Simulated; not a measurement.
# NbFeO3, PBEsol +U: a self-consistent calculation at fixed positions

Program: an electronic-structure code (development build), plane waves with its own PAW datasets. The cell is a known structure type with other elements put in, at an estimated volume. It was generated, and needn't be a real material.

## Input

Lengths are in Å, energies in eV and positions fractional. Keys for the starting density, mixing and convergence are left out.

```yaml
crystal:
  lattice:
    - [-3.39051286, 0.0, 0.0]
    - [0.0, -2.47118664, 2.48943901]
    - [0.0, 2.47118664, 2.48943901]
  atoms:
    - { symbol: Nb, position: [0.0, 0.02736, 0.02736], spin: 1, spin_axis: [-0.99499, 0.09935, -0.01141] }
    - { symbol: Fe, position: [0.5, 0.5057, 0.5057], spin: 4, spin_axis: [-0.85855, 0.40422, -0.31545] }
    - { symbol: O, position: [0.0, 0.5487, 0.5487] }
    - { symbol: O, position: [0.5, 0.0581, 0.5403] }
    - { symbol: O, position: [0.5, 0.5403, 0.0581] }
kpoints:
  mp_grid: { grid: [5, 5, 5], shift: [0.0, 0.0, 0.0] }
magnetization:
  noncollinear: true
  spin_orbit: false
scf:
  occupations: { method: fermi_dirac }
hamiltonian:
  pseudopotentials: { kind: paw }
  xc: pbesol
  hubbard:
    projectors: all-electron-ortho-atomic
    sites: [{ species: Fe, l: d, u_eff: 4.51 }]
basis:
  ecutwfc: 420
```

## Result

- Free energy: -10618.9385 eV per cell, -2123.7877 eV per atom (its zero depends on the PAW datasets)
- Energy extrapolated to zero smearing: -10618.8984 eV per cell
- Valence electrons: 47
- k-points at the start of the run: 125
- Spin: spinor wavefunctions, with every site's spin moment under 0.01 μB

Electrons near each atom are the smooth valence density's integral over a sphere (radii in Å: Nb 1.40, Fe 1.40, O 0.95). The spheres may overlap, only waves up to 11 Å⁻¹ are summed, and the values aren't ionic charges.

| Atom | Electrons |
|---|---|
| Nb 1 | 11.09 |
| Fe 2 | 20.40 |
| O 3 | 5.92 |
| O 4 | 5.96 |
| O 5 | 5.96 |

Eigenvalues of the Hubbard occupation matrices (spin and orbital together):

- Fe 2 3d: 0.31 0.31 0.31 0.31 0.89 0.89 0.90 0.90 0.91 0.91

Long-wave Fourier components of the smooth valence density, as its integral over the cell times exp(-iG·r), in electrons:

| h k l | d, Å | Re | Im |
|---|---|---|---|
| 0 0 1 | 3.508 | -9.44 | 0.07 |
| 0 1 0 | 3.508 | -9.44 | 0.07 |
| 1 0 0 | 3.390 | -9.35 | 0.00 |
| 0 1 1 | 2.489 | 12.0 | -0.22 |
| 0 1 -1 | 2.471 | 11.6 | 0.00 |
| 1 0 1 | 2.438 | 11.6 | 0.33 |
| 1 0 -1 | 2.438 | 11.6 | -0.33 |
| 1 1 0 | 2.438 | 11.6 | 0.33 |
| 1 -1 0 | 2.438 | 11.6 | -0.33 |
| 1 1 1 | 2.007 | 2.46 | -5.96 |
| 1 -1 -1 | 2.007 | 2.46 | 5.96 |
| 1 1 -1 | 1.997 | 4.22 | 0.00 |
| 1 -1 1 | 1.997 | 4.22 | 0.00 |
| 0 0 2 | 1.754 | 16.0 | -5.76 |

This state isn't known to be the ground state.
